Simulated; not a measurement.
# O6NdNbBa2, PBE: a self-consistent calculation at fixed positions

Program: an electronic-structure code (development build), plane waves with its own PAW datasets. The cell is strained, with displaced atoms. It was generated, and needn't be a real material.

## Input

Lengths are in Å, energies in eV and positions fractional. Keys for the starting density, mixing and convergence are left out.

```yaml
crystal:
  lattice:
    - [3.081714, 3.101201, 4.407936]
    - [3.07825, -3.055809, 4.378257]
    - [3.175985, 3.059293, -4.430737]
  atoms:
    - { symbol: O, position: [0.312438, 0.94676, 0.169774] }
    - { symbol: O, position: [0.238223, 0.517501, 0.818303] }
    - { symbol: O, position: [0.722351, 0.037581, 0.794217] }
    - { symbol: O, position: [0.789535, 0.455897, 0.168319] }
    - { symbol: Nd, position: [0.026625, 0.480385, 0.507062] }
    - { symbol: O, position: [0.254721, 0.571635, 0.283719] }
    - { symbol: O, position: [0.693607, 0.431095, 0.71512] }
    - { symbol: Nb, position: [0.503609, 0.514355, 0.027027] }
    - { symbol: Ba, position: [0.72135, 0.023621, 0.258299] }
    - { symbol: Ba, position: [0.249059, 0.990201, 0.731516] }
kpoints:
  mp_grid: { grid: [4, 4, 4], shift: [0.5, 0.5, 0.0] }
magnetization:
  spin_polarized: true
scf:
  occupations: { method: gaussian, width: 0.1291 }
hamiltonian:
  pseudopotentials: { kind: paw }
  xc: pbe
basis:
  ecutwfc: 420
```

## Result

- Free energy: -27200.9213 eV per cell, -2720.0921 eV per atom (its zero depends on the PAW datasets)
- Energy extrapolated to zero smearing: -27200.9213 eV per cell
- Valence electrons: 83
- k-points at the start of the run: 32
- Spin: collinear
- Total spin moment of the cell: about 3.0 μB

Electrons near each atom are the smooth valence density's integral over a sphere (radii in Å: O 0.95, Nd 1.40, Nb 1.40, Ba 1.40). The spheres may overlap, only waves up to 11 Å⁻¹ are summed, and the values aren't ionic charges. The spin moments are the program's own, from other spheres that don't overlap.

| Atom | Electrons | Spin moment, μB |
|---|---|---|
| O 1 | 5.70 | -0.01 |
| O 2 | 5.64 | -0.03 |
| O 3 | 5.62 | -0.02 |
| O 4 | 5.68 | -0.01 |
| Nd 5 | 11.53 | 2.90 |
| O 6 | 5.67 | -0.01 |
| O 7 | 5.67 | -0.01 |
| Nb 8 | 12.00 | 0.00 |
| Ba 9 | 7.35 | 0.00 |
| Ba 10 | 7.34 | 0.00 |

Long-wave Fourier components of the smooth valence density, as its integral over the cell times exp(-iG·r), in electrons:

| h k l | d, Å | Re | Im |
|---|---|---|---|
| 0 0 1 | 5.151 | 5.26 | -0.43 |
| 1 0 0 | 5.074 | -4.22 | -1.70 |
| 1 1 0 | 5.059 | 6.65 | 0.47 |
| 0 1 -1 | 5.029 | -3.76 | 0.75 |
| 1 1 -1 | 4.419 | 16.8 | -3.34 |
| 1 0 1 | 4.390 | -16.9 | 2.98 |
| 0 1 0 | 4.385 | -16.9 | -1.12 |
| 1 0 -1 | 3.144 | -12.2 | 0.22 |
| 1 1 1 | 3.127 | 10.0 | -1.75 |
| 0 1 -2 | 3.124 | -12.6 | -1.08 |
| 2 1 0 | 3.104 | -14.3 | 4.02 |
| 1 2 -1 | 3.081 | -14.6 | -1.06 |
| 1 -1 1 | 3.078 | 11.1 | 1.47 |
| 1 1 -2 | 2.685 | 11.4 | -1.40 |

This state isn't known to be the ground state. An open f shell has many self-consistent states, and a run often ends in a higher one.
